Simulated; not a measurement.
# Se2Bi4O4, r2SCAN: a self-consistent calculation at fixed positions

Program: an electronic-structure code (development build), plane waves with its own PAW datasets. The cell is strained, with displaced atoms. It was generated, and needn't be a real material. It carries a charge of -1 e.

## Input

Lengths are in Å, energies in eV and positions fractional. Keys for the starting density, mixing and convergence are left out.

```yaml
crystal:
  lattice:
    - [-2.006755, 2.096036, 6.160239]
    - [3.950764, -0.1027, 0.012729]
    - [-0.205399, 7.871369, 0.097928]
  atoms:
    - { symbol: Se, position: [0.984516, 0.991062, 0.981758] }
    - { symbol: Se, position: [0.952724, 0.942492, 0.496878] }
    - { symbol: Bi, position: [0.732083, 0.402755, 0.286517] }
    - { symbol: Bi, position: [0.703247, 0.362095, 0.843399] }
    - { symbol: Bi, position: [0.29049, 0.686374, 0.169109] }
    - { symbol: Bi, position: [0.298219, 0.656285, 0.681813] }
    - { symbol: O, position: [0.997447, 0.994935, 0.271006] }
    - { symbol: O, position: [0.020485, 0.005127, 0.756066] }
    - { symbol: O, position: [0.990694, 0.582373, 0.993372] }
    - { symbol: O, position: [0.98842, 0.475857, 0.49784] }
kpoints:
  mp_grid: { grid: [3, 5, 3], shift: [0.0, 0.5, 0.0] }
magnetization:
  spin_polarized: false
scf:
  occupations: { method: fermi_dirac }
  lower_state_search: "off"
hamiltonian:
  pseudopotentials: { kind: paw }
  xc: r2scan
total_charge: -1
basis:
  ecutwfc: 500
```

## Result

- Free energy: -62850.0771 eV per cell, -6285.0077 eV per atom (its zero depends on the PAW datasets)
- Energy extrapolated to zero smearing: -62850.0176 eV per cell
- Valence electrons: 117
- k-points at the start of the run: 23
- Spin: not polarised

Electrons near each atom are the smooth valence density's integral over a sphere (radii in Å: Se 1.40, Bi 1.40, O 0.95). The spheres may overlap, only waves up to 11 Å⁻¹ are summed, and the values aren't ionic charges.

| Atom | Electrons |
|---|---|
| Se 1 | 16.68 |
| Se 2 | 15.95 |
| Bi 3 | 12.73 |
| Bi 4 | 12.74 |
| Bi 5 | 12.70 |
| Bi 6 | 12.66 |
| O 7 | 5.83 |
| O 8 | 5.83 |
| O 9 | 5.95 |
| O 10 | 5.71 |

Long-wave Fourier components of the smooth valence density, as the integral over the cell of the density times exp(-iG·r), in electrons:

| h k l | d, Å | Re | Im |
|---|---|---|---|
| 0 0 1 | 7.433 | 4.61 | 0.23 |
| 1 0 0 | 6.141 | 38.0 | 6.00 |
| 1 0 1 | 5.743 | 1.28 | -0.81 |
| 1 0 -1 | 4.120 | -4.13 | 0.32 |
| 1 0 2 | 3.771 | 0.96 | 11.2 |
| 0 1 0 | 3.766 | 1.17 | 10.6 |
| 1 -1 0 | 3.749 | 1.77 | -6.14 |
| 0 0 2 | 3.717 | 0.74 | 3.01 |
| 1 -1 1 | 3.568 | -5.18 | -2.06 |
| 0 1 1 | 3.430 | 1.00 | -0.32 |
| 0 1 -1 | 3.292 | -1.59 | -3.96 |
| 2 0 1 | 3.235 | 0.90 | -3.13 |
| 1 -1 -1 | 3.164 | -0.08 | -6.12 |
| 2 0 0 | 3.070 | 9.17 | 10.5 |

This state isn't known to be the ground state.
